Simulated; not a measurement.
# Be8Si2, r2SCAN: a self-consistent calculation at fixed positions

Program: an electronic-structure code (development build), plane waves with its own PAW datasets. The cell is a known structure type with other elements put in, at an estimated volume. It was generated, and needn't be a real material.

## Input

Lengths are in Å, energies in eV and positions fractional. Keys for the starting density, mixing and convergence are left out.

```yaml
crystal:
  lattice:
    - [3.606483, 0.0, 0.0]
    - [0.0, 3.606483, 0.0]
    - [0.0, 0.0, 7.546959]
  atoms:
    - { symbol: Be, position: [0.0, 0.0, 0.0] }
    - { symbol: Be, position: [0.5, 0.5, 0.0] }
    - { symbol: Be, position: [0.0, 0.5, 0.481] }
    - { symbol: Be, position: [0.5, 0.0, 0.519] }
    - { symbol: Si, position: [0.0, 0.5, 0.169] }
    - { symbol: Si, position: [0.5, 0.0, 0.831] }
    - { symbol: Be, position: [0.0, 0.0, 0.304] }
    - { symbol: Be, position: [0.5, 0.5, 0.304] }
    - { symbol: Be, position: [0.5, 0.5, 0.696] }
    - { symbol: Be, position: [0.0, 0.0, 0.696] }
kpoints:
  mp_grid: { grid: [5, 5, 3], shift: [0.0, 0.0, 0.0] }
magnetization:
  spin_polarized: false
scf:
  occupations: { method: tetrahedron }
  lower_state_search: "off"
hamiltonian:
  pseudopotentials: { kind: paw }
  xc: r2scan
basis:
  ecutwfc: 500
```

## Result

- Free energy: -2020.1502 eV per cell, -202.0150 eV per atom (its zero depends on the PAW datasets)
- Valence electrons: 24
- k-points at the start of the run: 12
- Spin: not polarised

Electrons near each atom are the smooth valence density's integral over a sphere (radii in Å: Be 1.31, Si 1.40). The spheres may overlap, only waves up to 11 Å⁻¹ are summed, and the values aren't ionic charges.

| Atom | Electrons |
|---|---|
| Be 1 | 2.40 |
| Be 2 | 2.40 |
| Be 3 | 2.08 |
| Be 4 | 2.08 |
| Si 5 | 4.25 |
| Si 6 | 4.25 |
| Be 7 | 2.39 |
| Be 8 | 2.39 |
| Be 9 | 2.39 |
| Be 10 | 2.39 |

Long-wave Fourier components of the smooth valence density, as its integral over the cell times exp(-iG·r), in electrons:

| h k l | d, Å | Re | Im |
|---|---|---|---|
| 0 0 1 | 7.547 | 1.06 | 0.00 |
| 0 0 2 | 3.773 | -1.22 | 0.00 |
| 0 1 1 | 3.254 | 0.00 | 2.60 |
| 0 1 -1 | 3.254 | 0.00 | -2.60 |
| 1 0 1 | 3.254 | 0.00 | -2.60 |
| 1 0 -1 | 3.254 | 0.00 | 2.60 |
| 0 1 2 | 2.607 | 0.00 | 1.01 |
| 0 1 -2 | 2.607 | 0.00 | -1.01 |
| 1 0 2 | 2.607 | 0.00 | -1.01 |
| 1 0 -2 | 2.607 | 0.00 | 1.01 |
| 1 1 0 | 2.550 | 0.28 | 0.00 |
| 1 -1 0 | 2.550 | 0.28 | 0.00 |
| 0 0 3 | 2.516 | -0.14 | 0.00 |
| 1 1 1 | 2.416 | 0.30 | 0.00 |

This state isn't known to be the ground state.
